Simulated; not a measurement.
# Sb4Pd2La2, r2SCAN: a self-consistent calculation at fixed positions

Program: an electronic-structure code (development build), plane waves with its own PAW datasets. The cell is a known structure type with other elements put in, then strained and with its atoms displaced. It was generated, and needn't be a real material.

## Input

Lengths are in Å, energies in eV and positions fractional. Keys for the starting density, mixing and convergence are left out.

```yaml
crystal:
  lattice:
    - [4.467983, -0.038962, -0.035294]
    - [-0.038962, 4.506204, 0.015204]
    - [-0.077132, 0.033226, 9.48282]
  atoms:
    - { symbol: Sb, position: [0.716198, 0.227072, 0.512307] }
    - { symbol: Sb, position: [0.235682, 0.758767, 0.480706] }
    - { symbol: Pd, position: [0.750035, 0.268121, 0.997692] }
    - { symbol: Pd, position: [0.261988, 0.733829, 0.984234] }
    - { symbol: La, position: [0.255341, 0.222769, 0.244618] }
    - { symbol: La, position: [0.71535, 0.740477, 0.740093] }
    - { symbol: Sb, position: [0.281106, 0.255907, 0.664518] }
    - { symbol: Sb, position: [0.767779, 0.738537, 0.33012] }
kpoints:
  mp_grid: { grid: [4, 4, 2], shift: [0.5, 0.5, 0.5] }
magnetization:
  spin_polarized: false
scf:
  occupations: { method: fermi_dirac, width: 0.0876 }
  lower_state_search: "off"
hamiltonian:
  pseudopotentials: { kind: paw }
  xc: r2scan
basis:
  ecutwfc: 500
```

## Result

- Free energy: -52494.0056 eV per cell, -6561.7507 eV per atom (its zero depends on the PAW datasets)
- Energy extrapolated to zero smearing: -52493.9463 eV per cell
- Valence electrons: 118
- k-points at the start of the run: 16
- Spin: not polarised

Electrons near each atom are the smooth valence density's integral over a sphere (radii in Å: Sb 1.40, Pd 1.40, La 1.40). The spheres may overlap, only waves up to 11 Å⁻¹ are summed, and the values aren't ionic charges.

| Atom | Electrons |
|---|---|
| Sb 1 | 13.60 |
| Sb 2 | 13.57 |
| Pd 3 | 17.06 |
| Pd 4 | 17.07 |
| La 5 | 8.29 |
| La 6 | 8.34 |
| Sb 7 | 13.48 |
| Sb 8 | 13.43 |

Long-wave Fourier components of the smooth valence density, as its integral over the cell times exp(-iG·r), in electrons:

| h k l | d, Å | Re | Im |
|---|---|---|---|
| 0 0 1 | 9.482 | -7.84 | 1.10 |
| 0 0 2 | 4.741 | 27.1 | 2.66 |
| 0 1 0 | 4.506 | -1.39 | 0.20 |
| 1 0 0 | 4.467 | -5.16 | -0.16 |
| 0 1 1 | 4.080 | 3.35 | -1.53 |
| 1 0 -1 | 4.066 | -5.04 | 4.38 |
| 0 1 -1 | 4.059 | -12.5 | 0.84 |
| 1 0 1 | 4.016 | 6.81 | -4.46 |
| 1 0 -2 | 3.277 | 9.34 | -3.21 |
| 0 1 2 | 3.277 | -22.6 | -1.51 |
| 0 1 -2 | 3.255 | 21.0 | -0.24 |
| 1 0 2 | 3.226 | -10.5 | 2.77 |
| 1 -1 0 | 3.200 | -15.7 | -4.65 |
| 0 0 3 | 3.161 | 25.2 | 3.93 |

This state isn't known to be the ground state.
